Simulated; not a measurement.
# Te16Rh8Se, PBE: a self-consistent calculation at fixed positions

Program: an electronic-structure code (development build), plane waves with its own PAW datasets. The cell is a crystal's, with a point defect. It was generated, and needn't be a real material.

## Input

Lengths are in Å, energies in eV and positions fractional. Keys for the starting density, mixing and convergence are left out.

```yaml
crystal:
  lattice:
    - [12.608569, -0.059358, -0.074105]
    - [-0.029679, 6.264079, 0.07091]
    - [-0.037053, 0.07091, 6.348256]
  atoms:
    - { symbol: Te, position: [0.185017, 0.382569, 0.373683] }
    - { symbol: Te, position: [0.688208, 0.36791, 0.357657] }
    - { symbol: Te, position: [0.063232, 0.609205, 0.878366] }
    - { symbol: Te, position: [0.561576, 0.603161, 0.862188] }
    - { symbol: Te, position: [0.44167, 0.128655, 0.614624] }
    - { symbol: Te, position: [0.938224, 0.114338, 0.621258] }
    - { symbol: Te, position: [0.306254, 0.896211, 0.101003] }
    - { symbol: Te, position: [0.81654, 0.864307, 0.129204] }
    - { symbol: Te, position: [0.309031, 0.608332, 0.628404] }
    - { symbol: Te, position: [0.811994, 0.62473, 0.621942] }
    - { symbol: Te, position: [0.434159, 0.381407, 0.117631] }
    - { symbol: Te, position: [0.943708, 0.393033, 0.097012] }
    - { symbol: Te, position: [0.07025, 0.87891, 0.388897] }
    - { symbol: Te, position: [0.555428, 0.888149, 0.368078] }
    - { symbol: Te, position: [0.187492, 0.132375, 0.876705] }
    - { symbol: Te, position: [0.695999, 0.111173, 0.866406] }
    - { symbol: Rh, position: [0.00674, 0.019484, 0.985971] }
    - { symbol: Rh, position: [0.511575, 0.010557, 0.994204] }
    - { symbol: Rh, position: [0.250436, 0.006381, 0.493527] }
    - { symbol: Rh, position: [0.75218, 0.996792, 0.502794] }
    - { symbol: Rh, position: [0.24657, 0.500461, 0.985233] }
    - { symbol: Rh, position: [0.75452, 0.509775, 0.008665] }
    - { symbol: Rh, position: [0.998214, 0.511956, 0.483166] }
    - { symbol: Rh, position: [0.504908, 0.501769, 0.487647] }
    - { symbol: Se, position: [0.11377, 0.587307, 0.180433] }
kpoints:
  mp_grid: { grid: [2, 3, 3], shift: [0.0, 0.5, 0.0] }
magnetization:
  spin_polarized: false
scf:
  occupations: { method: fermi_dirac }
  lower_state_search: "off"
hamiltonian:
  pseudopotentials: { kind: paw }
  xc: pbe
basis:
  ecutwfc: 420
```

## Result

- Free energy: -168358.1050 eV per cell, -6734.3242 eV per atom (its zero depends on the PAW datasets)
- Energy extrapolated to zero smearing: -168357.8753 eV per cell
- Valence electrons: 408
- k-points at the start of the run: 10
- Spin: not polarised

Electrons near each atom are the smooth valence density's integral over a sphere (radii in Å: Te 1.40, Rh 1.40, Se 1.40). The spheres may overlap, only waves up to 11 Å⁻¹ are summed, and the values aren't ionic charges.

| Atom | Electrons |
|---|---|
| Te 1 | 15.00 |
| Te 2 | 14.27 |
| Te 3 | 15.01 |
| Te 4 | 14.24 |
| Te 5 | 14.29 |
| Te 6 | 14.32 |
| Te 7 | 14.30 |
| Te 8 | 14.27 |
| Te 9 | 14.31 |
| Te 10 | 14.26 |
| Te 11 | 14.28 |
| Te 12 | 14.54 |
| Te 13 | 14.52 |
| Te 14 | 14.30 |
| Te 15 | 14.44 |
| Te 16 | 14.27 |
| Rh 17 | 16.58 |
| Rh 18 | 16.49 |
| Rh 19 | 16.56 |
| Rh 20 | 16.60 |
| Rh 21 | 17.09 |
| Rh 22 | 16.64 |
| Rh 23 | 16.70 |
| Rh 24 | 16.57 |
| Se 25 | 17.46 |

Long-wave Fourier components of the smooth valence density, as its integral over the cell times exp(-iG·r), in electrons:

| h k l | d, Å | Re | Im |
|---|---|---|---|
| 1 0 0 | 12.607 | 14.6 | -11.1 |
| 0 0 1 | 6.347 | 8.11 | -10.6 |
| 2 0 0 | 6.304 | 1.15 | -18.5 |
| 0 1 0 | 6.263 | -14.5 | 3.77 |
| 1 0 -1 | 5.695 | 13.5 | 3.06 |
| 1 0 1 | 5.643 | -0.14 | -13.0 |
| 1 -1 0 | 5.630 | -11.4 | 0.21 |
| 1 1 0 | 5.588 | -9.85 | 17.5 |
| 0 1 1 | 4.509 | -1.76 | 11.0 |
| 2 0 -1 | 4.499 | 12.6 | -3.51 |
| 2 -1 0 | 4.463 | -8.58 | 10.9 |
| 2 0 1 | 4.447 | -14.3 | -8.20 |
| 2 1 0 | 4.422 | 0.91 | 7.44 |
| 0 1 -1 | 4.409 | -15.8 | -12.1 |

This state isn't known to be the ground state.
